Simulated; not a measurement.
# Ba2Co3S2, r2SCAN: a self-consistent calculation at fixed positions

Program: an electronic-structure code (development build), plane waves with its own PAW datasets. The cell is a known structure type with other elements put in, at an estimated volume. It was generated, and needn't be a real material.

## Input

Lengths are in Å, energies in eV and positions fractional. Keys for the starting density, mixing and convergence are left out.

```yaml
crystal:
  lattice:
    - [0.0, -3.241405, 4.655774]
    - [2.745558, -1.722954, -4.655774]
    - [3.115344, 1.722954, 4.655774]
  atoms:
    - { symbol: Ba, position: [0.0, 0.0, 0.0] }
    - { symbol: Co, position: [0.0, 0.5, 0.5] }
    - { symbol: Co, position: [0.5, 0.0, 0.5] }
    - { symbol: Co, position: [0.0, 0.0, 0.5] }
    - { symbol: S, position: [0.721, 0.279, 0.837] }
    - { symbol: S, position: [0.279, 0.721, 0.163] }
    - { symbol: Ba, position: [0.5, 0.5, 0.5] }
kpoints:
  mp_grid: { grid: [4, 4, 4], shift: [0.0, 0.0, 0.5] }
magnetization:
  spin_polarized: false
scf:
  occupations: { method: fermi_dirac }
  lower_state_search: "off"
hamiltonian:
  pseudopotentials: { kind: paw }
  xc: r2scan
basis:
  ecutwfc: 500
```

## Result

- Free energy: -29137.4144 eV per cell, -4162.4878 eV per atom (its zero depends on the PAW datasets)
- Energy extrapolated to zero smearing: -29137.3202 eV per cell
- Valence electrons: 83
- k-points at the start of the run: 10
- Spin: not polarised

Electrons near each atom are the smooth valence density's integral over a sphere (radii in Å: Ba 1.40, Co 1.39, S 1.32). The spheres may overlap, only waves up to 11 Å⁻¹ are summed, and the values aren't ionic charges.

| Atom | Electrons |
|---|---|
| Ba 1 | 7.50 |
| Co 2 | 16.77 |
| Co 3 | 16.77 |
| Co 4 | 16.77 |
| S 5 | 5.45 |
| S 6 | 5.45 |
| Ba 7 | 7.55 |

Long-wave Fourier components of the smooth valence density, as its integral over the cell times exp(-iG·r), in electrons:

| h k l | d, Å | Re | Im |
|---|---|---|---|
| 0 0 1 | 4.860 | -40.6 | 0.00 |
| 1 -1 1 | 4.656 | 13.4 | 0.00 |
| 0 1 0 | 4.656 | 13.4 | 0.00 |
| 1 0 0 | 4.656 | 13.4 | 0.00 |
| 0 1 -1 | 4.074 | -10.8 | 0.00 |
| 1 -1 0 | 4.074 | -10.8 | 0.00 |
| 1 0 1 | 4.074 | -10.8 | 0.00 |
| 0 1 1 | 2.927 | -2.33 | 0.00 |
| 1 0 -1 | 2.927 | -2.33 | 0.00 |
| 1 -1 2 | 2.927 | -2.33 | 0.00 |
| 1 -2 1 | 2.837 | -1.55 | 0.00 |
| 1 1 0 | 2.837 | -1.55 | 0.00 |
| 2 -1 1 | 2.837 | -1.55 | 0.00 |
| 1 -1 -1 | 2.508 | 8.34 | 0.00 |

This state isn't known to be the ground state.
